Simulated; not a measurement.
# LaCuGa3, PBE +U with spin-orbit coupling: a self-consistent calculation at fixed positions

Program: an electronic-structure code (development build), plane waves with its own PAW datasets. The cell is a known structure type with other elements put in, then strained and with its atoms displaced. It was generated, and needn't be a real material.

## Input

Lengths are in Å, energies in eV and positions fractional. Keys for the starting density, mixing and convergence are left out.

```yaml
crystal:
  lattice:
    - [0.010709, 4.265639, -0.008947]
    - [4.188169, 0.010709, 0.005683]
    - [2.092201, 2.149569, -5.345057]
  atoms:
    - { symbol: La, position: [0.138166, 0.147993, 0.695159] }
    - { symbol: Cu, position: [0.507763, 0.527064, 0.96076] }
    - { symbol: Ga, position: [0.898767, 0.388403, 0.20435] }
    - { symbol: Ga, position: [0.385755, 0.900941, 0.210428] }
    - { symbol: Ga, position: [0.734202, 0.745017, 0.520537] }
kpoints:
  mp_grid: { grid: [5, 5, 4], shift: [0.0, 0.5, 0.0] }
magnetization:
  noncollinear: true
  spin_orbit: true
scf:
  occupations: { method: fermi_dirac }
hamiltonian:
  pseudopotentials: { kind: paw_fr }
  xc: pbe
  hubbard:
    projectors: all-electron-ortho-atomic
    sites: [{ species: Cu, l: d, u_eff: 5.51 }]
basis:
  ecutwfc: 420
```

## Result

- Free energy: -24232.2572 eV per cell, -4846.4514 eV per atom (its zero depends on the PAW datasets)
- Energy extrapolated to zero smearing: -24232.2314 eV per cell
- Valence electrons: 69
- k-points at the start of the run: 51
- Spin: spinor wavefunctions, with every site's spin moment under 0.01 μB

Electrons near each atom are the smooth valence density's integral over a sphere (radii in Å: La 1.40, Cu 1.40, Ga 1.40). The spheres may overlap, only waves up to 11 Å⁻¹ are summed, and the values aren't ionic charges.

| Atom | Electrons |
|---|---|
| La 1 | 8.20 |
| Cu 2 | 18.83 |
| Ga 3 | 12.08 |
| Ga 4 | 12.10 |
| Ga 5 | 12.29 |

Eigenvalues of the Hubbard occupation matrices (spin and orbital together):

- Cu 2 3d: 0.97 0.97 0.98 0.98 0.98 0.98 0.98 0.98 0.98 0.98

Long-wave Fourier components of the smooth valence density, as its integral over the cell times exp(-iG·r), in electrons:

| h k l | d, Å | Re | Im |
|---|---|---|---|
| 0 0 1 | 5.343 | 8.95 | -8.96 |
| 1 0 1 | 3.967 | -13.6 | -8.82 |
| 1 0 0 | 3.956 | -12.9 | 5.95 |
| 0 1 0 | 3.903 | -12.3 | 7.77 |
| 0 1 1 | 3.896 | -14.7 | -7.64 |
| 1 1 1 | 2.996 | 9.39 | 0.23 |
| 1 -1 0 | 2.981 | 9.28 | 2.35 |
| 1 0 2 | 2.740 | -14.6 | 3.11 |
| 1 0 -1 | 2.728 | -13.6 | -5.06 |
| 0 1 -1 | 2.717 | -14.2 | -3.66 |
| 0 1 2 | 2.710 | -15.6 | 5.19 |
| 0 0 2 | 2.672 | 3.40 | -6.29 |
| 1 1 2 | 2.614 | -1.53 | 23.4 |
| 1 1 0 | 2.612 | 0.46 | -23.3 |

This state isn't known to be the ground state.
